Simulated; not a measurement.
# F11NaIr2Ag, r2SCAN: a self-consistent calculation at fixed positions

Program: an electronic-structure code (development build), plane waves with its own PAW datasets. The cell is a known structure type with other elements put in, at an estimated volume. It was generated, and needn't be a real material.

## Input

Lengths are in Å, energies in eV and positions fractional. Keys for the starting density, mixing and convergence are left out.

```yaml
crystal:
  lattice:
    - [7.760157, 0.0, 0.0]
    - [-0.65301, 5.626586, 0.0]
    - [-2.131594, -1.872206, 5.053632]
  atoms:
    - { symbol: F, position: [0.3462, 0.7313, 0.6012] }
    - { symbol: F, position: [0.6538, 0.2687, 0.3988] }
    - { symbol: F, position: [0.0108, 0.3366, 0.3448] }
    - { symbol: F, position: [0.9892, 0.6634, 0.6552] }
    - { symbol: Na, position: [0.0, 0.0, 0.0] }
    - { symbol: F, position: [0.5, 0.5, 0.0] }
    - { symbol: F, position: [0.3136, 0.222, 0.519] }
    - { symbol: F, position: [0.6864, 0.778, 0.481] }
    - { symbol: Ir, position: [0.2311, 0.5042, 0.7359] }
    - { symbol: Ir, position: [0.7689, 0.4958, 0.2641] }
    - { symbol: F, position: [0.1106, 0.2627, 0.8416] }
    - { symbol: F, position: [0.8894, 0.7373, 0.1584] }
    - { symbol: F, position: [0.7144, 0.204, 0.9431] }
    - { symbol: F, position: [0.2856, 0.796, 0.0569] }
    - { symbol: Ag, position: [0.5, 0.0, 0.5] }
kpoints:
  mp_grid: { grid: [3, 4, 4], shift: [0.5, 0.0, 0.5] }
magnetization:
  spin_polarized: false
scf:
  occupations: { method: fermi_dirac }
  lower_state_search: "off"
hamiltonian:
  pseudopotentials: { kind: paw }
  xc: r2scan
basis:
  ecutwfc: 500
```

## Result

- Free energy: -41889.1747 eV per cell, -2792.6116 eV per atom (its zero depends on the PAW datasets)
- Energy extrapolated to zero smearing: -41889.0096 eV per cell
- Valence electrons: 139
- k-points at the start of the run: 24
- Spin: not polarised

Electrons near each atom are the smooth valence density's integral over a sphere (radii in Å: F 0.96, Na 1.40, Ir 1.40, Ag 1.40). The spheres may overlap, only waves up to 11 Å⁻¹ are summed, and the values aren't ionic charges.

| Atom | Electrons |
|---|---|
| F 1 | 6.74 |
| F 2 | 6.74 |
| F 3 | 6.69 |
| F 4 | 6.69 |
| Na 5 | 8.33 |
| F 6 | 6.70 |
| F 7 | 6.71 |
| F 8 | 6.71 |
| Ir 9 | 15.96 |
| Ir 10 | 15.96 |
| F 11 | 6.74 |
| F 12 | 6.74 |
| F 13 | 6.70 |
| F 14 | 6.70 |
| Ag 15 | 18.02 |

Long-wave Fourier components of the smooth valence density, as its integral over the cell times exp(-iG·r), in electrons:

| h k l | d, Å | Re | Im |
|---|---|---|---|
| 1 0 0 | 6.998 | -4.35 | 0.00 |
| 1 0 -1 | 5.280 | -12.9 | 0.00 |
| 0 1 0 | 5.276 | -13.0 | 0.00 |
| 0 0 1 | 5.054 | -15.5 | 0.00 |
| 1 -1 0 | 4.815 | -15.6 | 0.00 |
| 0 1 -1 | 4.517 | -5.77 | 0.00 |
| 1 1 -1 | 4.119 | 64.7 | 0.00 |
| 1 1 0 | 3.792 | -9.16 | 0.00 |
| 2 0 -1 | 3.691 | -11.0 | 0.00 |
| 1 -1 1 | 3.537 | -5.22 | 0.00 |
| 2 0 0 | 3.499 | -3.82 | 0.00 |
| 1 0 1 | 3.465 | 50.7 | 0.00 |
| 1 -1 -1 | 3.437 | 44.6 | 0.00 |
| 2 -1 0 | 3.312 | 44.9 | 0.00 |

This state isn't known to be the ground state.
